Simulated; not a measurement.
# Cl8Pa2, a composed functional: a self-consistent calculation at fixed positions

Program: an electronic-structure code (development build), plane waves with its own PAW datasets. The cell is a known structure type with other elements put in, at an estimated volume, with no exact symmetry. It was generated, and needn't be a real material.

## Input

Lengths are in Å, energies in eV and positions fractional. Keys for the starting density, mixing and convergence are left out.

```yaml
crystal:
  lattice:
    - [-4.21737494, 4.21313429, 3.86317001]
    - [4.04468589, -4.16845506, 3.62211625]
    - [4.30024285, 4.25132198, -3.81362263]
  atoms:
    - { symbol: Cl, position: [0.346386, 0.814718, 0.543842] }
    - { symbol: Cl, position: [0.776375, 0.722458, 0.436014] }
    - { symbol: Cl, position: [0.790761, 0.835592, 0.98181] }
    - { symbol: Cl, position: [0.809381, 0.359755, 0.069004] }
    - { symbol: Cl, position: [0.641391, 0.19959, 0.456662] }
    - { symbol: Cl, position: [0.190404, 0.671364, 0.954805] }
    - { symbol: Cl, position: [0.27478, 0.199773, 0.077715] }
    - { symbol: Cl, position: [0.212498, 0.268098, 0.589774] }
    - { symbol: Pa, position: [0.096635, 0.850956, 0.245849] }
    - { symbol: Pa, position: [0.858396, 0.103766, 0.746799] }
kpoints:
  mp_grid: { grid: [3, 4, 3], shift: [0.5, 0.0, 0.5] }
magnetization:
  spin_polarized: false
scf:
  occupations: { method: fermi_dirac }
  lower_state_search: "off"
hamiltonian:
  pseudopotentials: { kind: paw }
  xc:
    exchange: { pbe: { weight: 1.0, kappa: 0.993, mu: 0.1901 } }
    correlation: { pbe: { weight: 1.0, beta: 0.045 } }
total_charge: 2
basis:
  ecutwfc: 420
```

## Result

- Free energy: -35873.7938 eV per cell, -3587.3794 eV per atom (its zero depends on the PAW datasets)
- Energy extrapolated to zero smearing: -35873.7922 eV per cell
- Valence electrons: 80
- k-points at the start of the run: 19
- Spin: not polarised

Electrons near each atom are the smooth valence density's integral over a sphere (radii in Å: Cl 1.28, Pa 1.40). The spheres may overlap, only waves up to 11 Å⁻¹ are summed, and the values aren't ionic charges.

| Atom | Electrons |
|---|---|
| Cl 1 | 6.22 |
| Cl 2 | 6.16 |
| Cl 3 | 6.31 |
| Cl 4 | 6.18 |
| Cl 5 | 6.13 |
| Cl 6 | 6.17 |
| Cl 7 | 6.10 |
| Cl 8 | 6.11 |
| Pa 9 | 9.64 |
| Pa 10 | 9.39 |

Long-wave Fourier components of the smooth valence density, as its integral over the cell times exp(-iG·r), in electrons:

| h k l | d, Å | Re | Im |
|---|---|---|---|
| 0 0 1 | 6.000 | 0.33 | -2.12 |
| 1 -1 0 | 5.880 | -0.19 | -3.11 |
| 1 0 -1 | 5.699 | 13.5 | 0.67 |
| 1 0 0 | 5.639 | 13.4 | 1.37 |
| 0 1 -1 | 5.570 | -12.7 | -1.16 |
| 0 1 0 | 5.444 | 13.1 | 1.55 |
| 1 -1 1 | 4.231 | -17.9 | -1.38 |
| 1 -1 -1 | 4.168 | 18.7 | -0.75 |
| 1 1 -1 | 3.740 | 1.44 | 1.66 |
| 1 0 -2 | 3.416 | 0.64 | 1.19 |
| 0 1 -2 | 3.404 | 4.24 | 2.31 |
| 2 -1 0 | 3.391 | -0.41 | 0.42 |
| 2 -1 -1 | 3.387 | -2.05 | -0.26 |
| 1 0 1 | 3.377 | 4.71 | -0.89 |

This state isn't known to be the ground state.
